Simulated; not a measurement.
# Hf2V4, PBE: a self-consistent calculation at fixed positions

Program: an electronic-structure code (development build), plane waves with its own PAW datasets. The cell matches entry 1537905 of the Crystallography Open Database, at 1.029 times its volume per atom.

## Input

Lengths are in Å, energies in eV and positions fractional. Keys for the starting density, mixing and convergence are left out.

```yaml
crystal:
  lattice:
    - [0.0, 3.74122, 3.74122]
    - [3.74122, 0.0, 3.74122]
    - [3.74122, 3.74122, 0.0]
  atoms:
    - { symbol: Hf, position: [0.0, 0.0, 0.0] }
    - { symbol: Hf, position: [0.25, 0.25, 0.25] }
    - { symbol: V, position: [0.625, 0.625, 0.625] }
    - { symbol: V, position: [0.125, 0.625, 0.625] }
    - { symbol: V, position: [0.625, 0.625, 0.125] }
    - { symbol: V, position: [0.625, 0.125, 0.625] }
kpoints:
  mp_grid: { grid: [4, 4, 4], shift: [0.0, 0.0, 0.0] }
magnetization:
  spin_polarized: false
scf:
  occupations: { method: fermi_dirac }
  lower_state_search: "off"
hamiltonian:
  pseudopotentials: { kind: paw }
  xc: pbe
basis:
  ecutwfc: 420
```

## Result

- Free energy: -43092.2317 eV per cell, -7182.0386 eV per atom (its zero depends on the PAW datasets)
- Energy extrapolated to zero smearing: -43091.9847 eV per cell
- Valence electrons: 104
- k-points at the start of the run: 8
- Spin: not polarised

Electrons near each atom are the smooth valence density's integral over a sphere (radii in Å: Hf 1.40, V 1.40). The spheres may overlap, only waves up to 11 Å⁻¹ are summed, and the values aren't ionic charges.

| Atom | Electrons |
|---|---|
| Hf 1 | 23.92 |
| Hf 2 | 23.92 |
| V 3 | 12.30 |
| V 4 | 12.30 |
| V 5 | 12.30 |
| V 6 | 12.30 |

Long-wave Fourier components of the smooth valence density, as its integral over the cell times exp(-iG·r), in electrons:

| h k l | d, Å | Re | Im |
|---|---|---|---|
| 1 1 1 | 4.320 | 6.41 | 6.41 |
| 0 0 1 | 4.320 | 6.41 | -6.41 |
| 0 1 0 | 4.320 | 6.41 | -6.41 |
| 1 0 0 | 4.320 | 6.41 | -6.41 |
| 1 1 2 | 2.645 | 31.7 | 0.00 |
| 1 2 1 | 2.645 | 31.7 | 0.00 |
| 1 -1 0 | 2.645 | 31.7 | 0.00 |
| 2 1 1 | 2.645 | 31.7 | 0.00 |
| 0 1 -1 | 2.645 | 31.7 | 0.00 |
| 1 0 -1 | 2.645 | 31.7 | 0.00 |
| 0 1 2 | 2.256 | 22.9 | 22.9 |
| 0 2 1 | 2.256 | 22.9 | 22.9 |
| 1 0 2 | 2.256 | 22.9 | 22.9 |
| 1 2 2 | 2.256 | 22.9 | -22.9 |

This state isn't known to be the ground state.
